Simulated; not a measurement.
# C8Sc6Ir2, PBE: a self-consistent calculation at fixed positions

Program: an electronic-structure code (development build), plane waves with its own PAW datasets. The cell is strained, with displaced atoms. It was generated, and needn't be a real material.

## Input

Lengths are in Å, energies in eV and positions fractional. Keys for the starting density, mixing and convergence are left out.

```yaml
crystal:
  lattice:
    - [5.787084, 0.07218, 0.014066]
    - [2.814648, -6.256802, 0.112733]
    - [1.518304, 0.112358, -5.505835]
  atoms:
    - { symbol: C, position: [0.28197, 0.261471, 0.938843] }
    - { symbol: C, position: [0.424535, 0.28261, 0.085809] }
    - { symbol: C, position: [0.701507, 0.760899, 0.052173] }
    - { symbol: C, position: [0.568896, 0.743949, 0.915282] }
    - { symbol: C, position: [0.047015, 0.737548, 0.417029] }
    - { symbol: C, position: [0.232471, 0.732795, 0.580476] }
    - { symbol: C, position: [0.959698, 0.261632, 0.57447] }
    - { symbol: C, position: [0.781423, 0.255212, 0.414882] }
    - { symbol: Sc, position: [0.193738, 0.634482, 0.980973] }
    - { symbol: Sc, position: [0.792864, 0.395907, 0.984486] }
    - { symbol: Sc, position: [0.301394, 0.392878, 0.510685] }
    - { symbol: Sc, position: [0.679029, 0.60766, 0.495515] }
    - { symbol: Sc, position: [0.748011, 0.029662, 0.772837] }
    - { symbol: Sc, position: [0.245326, 0.979492, 0.243317] }
    - { symbol: Ir, position: [0.272113, 0.99383, 0.721182] }
    - { symbol: Ir, position: [0.721225, 0.009729, 0.272196] }
kpoints:
  mp_grid: { grid: [4, 3, 3], shift: [0.5, 0.0, 0.5] }
magnetization:
  spin_polarized: false
scf:
  occupations: { method: fermi_dirac }
  lower_state_search: "off"
hamiltonian:
  pseudopotentials: { kind: paw }
  xc: pbe
basis:
  ecutwfc: 420
```

## Result

- Free energy: -38698.8281 eV per cell, -2418.6768 eV per atom (its zero depends on the PAW datasets)
- Energy extrapolated to zero smearing: -38698.7612 eV per cell
- Valence electrons: 132
- k-points at the start of the run: 18
- Spin: not polarised

Electrons near each atom are the smooth valence density's integral over a sphere (radii in Å: C 1.06, Sc 1.40, Ir 1.40). The spheres may overlap, only waves up to 11 Å⁻¹ are summed, and the values aren't ionic charges.

| Atom | Electrons |
|---|---|
| C 1 | 4.12 |
| C 2 | 4.13 |
| C 3 | 4.39 |
| C 4 | 4.39 |
| C 5 | 3.81 |
| C 6 | 3.98 |
| C 7 | 3.90 |
| C 8 | 3.94 |
| Sc 9 | 9.74 |
| Sc 10 | 9.72 |
| Sc 11 | 9.79 |
| Sc 12 | 9.76 |
| Sc 13 | 9.77 |
| Sc 14 | 9.77 |
| Ir 15 | 16.10 |
| Ir 16 | 16.07 |

Long-wave Fourier components of the smooth valence density, as its integral over the cell times exp(-iG·r), in electrons:

| h k l | d, Å | Re | Im |
|---|---|---|---|
| 0 1 0 | 6.289 | 18.0 | 0.52 |
| 0 0 1 | 5.507 | -2.71 | 2.04 |
| 1 0 0 | 5.131 | -5.69 | -0.69 |
| 1 1 0 | 5.074 | 1.49 | -0.55 |
| 1 0 1 | 4.349 | 12.5 | 2.49 |
| 1 1 1 | 4.238 | 12.0 | 2.05 |
| 0 1 -1 | 4.214 | -1.92 | 2.80 |
| 0 1 1 | 4.075 | -1.14 | -0.59 |
| 1 -1 0 | 3.377 | -5.78 | 0.29 |
| 1 1 -1 | 3.372 | -12.3 | 0.88 |
| 1 0 -1 | 3.351 | -11.1 | 1.37 |
| 1 2 0 | 3.328 | 1.47 | 1.54 |
| 1 -1 1 | 3.152 | -6.64 | -1.75 |
| 0 2 0 | 3.144 | 17.8 | -0.27 |

This state isn't known to be the ground state.
